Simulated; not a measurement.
# Zr6Ga4, r2SCAN: a self-consistent calculation at fixed positions

Program: an electronic-structure code (development build), plane waves with its own PAW datasets. The cell matches entry 1522710 of the Crystallography Open Database, at 1.041 times its volume per atom.

## Input

Lengths are in Å, energies in eV and positions fractional. Keys for the starting density, mixing and convergence are left out.

```yaml
crystal:
  lattice:
    - [7.448073, 0.0, 0.0]
    - [0.0, 7.448073, 0.0]
    - [0.0, 0.0, 3.741772]
  atoms:
    - { symbol: Zr, position: [0.0, 0.0, 0.0] }
    - { symbol: Zr, position: [0.5, 0.5, 0.0] }
    - { symbol: Zr, position: [0.18, 0.68, 0.5] }
    - { symbol: Zr, position: [0.32, 0.18, 0.5] }
    - { symbol: Zr, position: [0.82, 0.32, 0.5] }
    - { symbol: Zr, position: [0.68, 0.82, 0.5] }
    - { symbol: Ga, position: [0.38, 0.88, 0.0] }
    - { symbol: Ga, position: [0.12, 0.38, 0.0] }
    - { symbol: Ga, position: [0.62, 0.12, 0.0] }
    - { symbol: Ga, position: [0.88, 0.62, 0.0] }
kpoints:
  mp_grid: { grid: [3, 3, 5], shift: [0.0, 0.0, 0.0] }
magnetization:
  spin_polarized: false
scf:
  occupations: { method: cold, width: 0.0863 }
  lower_state_search: "off"
hamiltonian:
  pseudopotentials: { kind: paw }
  xc: r2scan
basis:
  ecutwfc: 500
```

## Result

- Free energy: -40337.2582 eV per cell, -4033.7258 eV per atom (its zero depends on the PAW datasets)
- Energy extrapolated to zero smearing: -40337.2555 eV per cell
- Valence electrons: 124
- k-points at the start of the run: 9
- Spin: not polarised

Electrons near each atom are the smooth valence density's integral over a sphere (radii in Å: Zr 1.40, Ga 1.40). The spheres may overlap, only waves up to 11 Å⁻¹ are summed, and the values aren't ionic charges.

| Atom | Electrons |
|---|---|
| Zr 1 | 9.89 |
| Zr 2 | 9.89 |
| Zr 3 | 9.89 |
| Zr 4 | 9.89 |
| Zr 5 | 9.89 |
| Zr 6 | 9.89 |
| Ga 7 | 12.35 |
| Ga 8 | 12.35 |
| Ga 9 | 12.35 |
| Ga 10 | 12.35 |

Long-wave Fourier components of the smooth valence density, as its integral over the cell times exp(-iG·r), in electrons:

| h k l | d, Å | Re | Im |
|---|---|---|---|
| 1 1 0 | 5.267 | -12.4 | 0.00 |
| 1 -1 0 | 5.267 | -12.4 | 0.00 |
| 0 0 1 | 3.742 | 26.0 | 0.00 |
| 0 2 0 | 3.724 | -1.56 | 0.00 |
| 2 0 0 | 3.724 | -1.56 | 0.00 |
| 1 2 0 | 3.331 | 8.07 | 0.00 |
| 1 -2 0 | 3.331 | -8.07 | 0.00 |
| 2 1 0 | 3.331 | -8.07 | 0.00 |
| 2 -1 0 | 3.331 | 8.07 | 0.00 |
| 1 1 1 | 3.050 | -3.30 | 0.00 |
| 1 1 -1 | 3.050 | -3.30 | 0.00 |
| 1 -1 1 | 3.050 | -3.30 | 0.00 |
| 1 -1 -1 | 3.050 | -3.30 | 0.00 |
| 0 2 1 | 2.639 | 24.5 | 0.00 |

This state isn't known to be the ground state.
